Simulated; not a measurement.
# Co6Zn2B4, PBE: a self-consistent calculation at fixed positions

Program: an electronic-structure code (development build), plane waves with its own PAW datasets. The cell is a known structure type with other elements put in, at an estimated volume. It was generated, and needn't be a real material.

## Input

Lengths are in Å, energies in eV and positions fractional. Keys for the starting density, mixing and convergence are left out.

```yaml
crystal:
  lattice:
    - [0.0, 2.871744, 0.0]
    - [4.721582, -1.435872, 0.0]
    - [1.612222, 0.0, -8.220619]
  atoms:
    - { symbol: Co, position: [0.21879, 0.43758, 0.74873] }
    - { symbol: Co, position: [0.78121, 0.56242, 0.25127] }
    - { symbol: Co, position: [0.4968, 0.9936, 0.71032] }
    - { symbol: Co, position: [0.5032, 0.0064, 0.28968] }
    - { symbol: Co, position: [0.63894, 0.27788, 0.99695] }
    - { symbol: Co, position: [0.36106, 0.72212, 0.00305] }
    - { symbol: Zn, position: [0.13845, 0.2769, 0.47466] }
    - { symbol: Zn, position: [0.86155, 0.7231, 0.52534] }
    - { symbol: B, position: [0.155, 0.31, 0.1849] }
    - { symbol: B, position: [0.845, 0.69, 0.8151] }
    - { symbol: B, position: [0.0145, 0.029, 0.8881] }
    - { symbol: B, position: [0.9855, 0.971, 0.1119] }
kpoints:
  mp_grid: { grid: [7, 4, 3], shift: [0.0, 0.5, 0.5] }
magnetization:
  spin_polarized: false
scf:
  occupations: { method: fermi_dirac, width: 0.0125 }
  lower_state_search: "off"
hamiltonian:
  pseudopotentials: { kind: paw }
  xc: pbe
basis:
  ecutwfc: 420
```

## Result

- Free energy: -38021.2752 eV per cell, -3168.4396 eV per atom (its zero depends on the PAW datasets)
- Energy extrapolated to zero smearing: -38021.2712 eV per cell
- Valence electrons: 138
- k-points at the start of the run: 42
- Spin: not polarised

Electrons near each atom are the smooth valence density's integral over a sphere (radii in Å: Co 1.39, Zn 1.40, B 1.15). The spheres may overlap, only waves up to 11 Å⁻¹ are summed, and the values aren't ionic charges.

| Atom | Electrons |
|---|---|
| Co 1 | 17.39 |
| Co 2 | 17.39 |
| Co 3 | 17.27 |
| Co 4 | 17.27 |
| Co 5 | 17.51 |
| Co 6 | 17.51 |
| Zn 7 | 11.67 |
| Zn 8 | 11.67 |
| B 9 | 3.32 |
| B 10 | 3.32 |
| B 11 | 3.39 |
| B 12 | 3.39 |

Long-wave Fourier components of the smooth valence density, as its integral over the cell times exp(-iG·r), in electrons:

| h k l | d, Å | Re | Im |
|---|---|---|---|
| 0 0 1 | 8.221 | 8.09 | 0.00 |
| 0 1 0 | 4.633 | -3.74 | 0.00 |
| 0 1 1 | 4.416 | -1.85 | 0.00 |
| 0 0 2 | 4.110 | -8.86 | 0.00 |
| 0 1 -1 | 3.740 | -10.6 | 0.00 |
| 0 1 2 | 3.419 | 0.38 | 0.00 |
| 0 1 -2 | 2.817 | -9.71 | 0.00 |
| 1 0 0 | 2.743 | -20.8 | 0.00 |
| 1 -1 0 | 2.743 | -20.8 | 0.00 |
| 0 0 3 | 2.740 | 23.1 | 0.00 |
| 1 0 1 | 2.648 | 2.65 | 0.00 |
| 1 -1 -1 | 2.648 | 2.65 | 0.00 |
| 0 1 3 | 2.587 | 0.36 | 0.00 |
| 1 0 -1 | 2.559 | -36.3 | 0.00 |

This state isn't known to be the ground state.
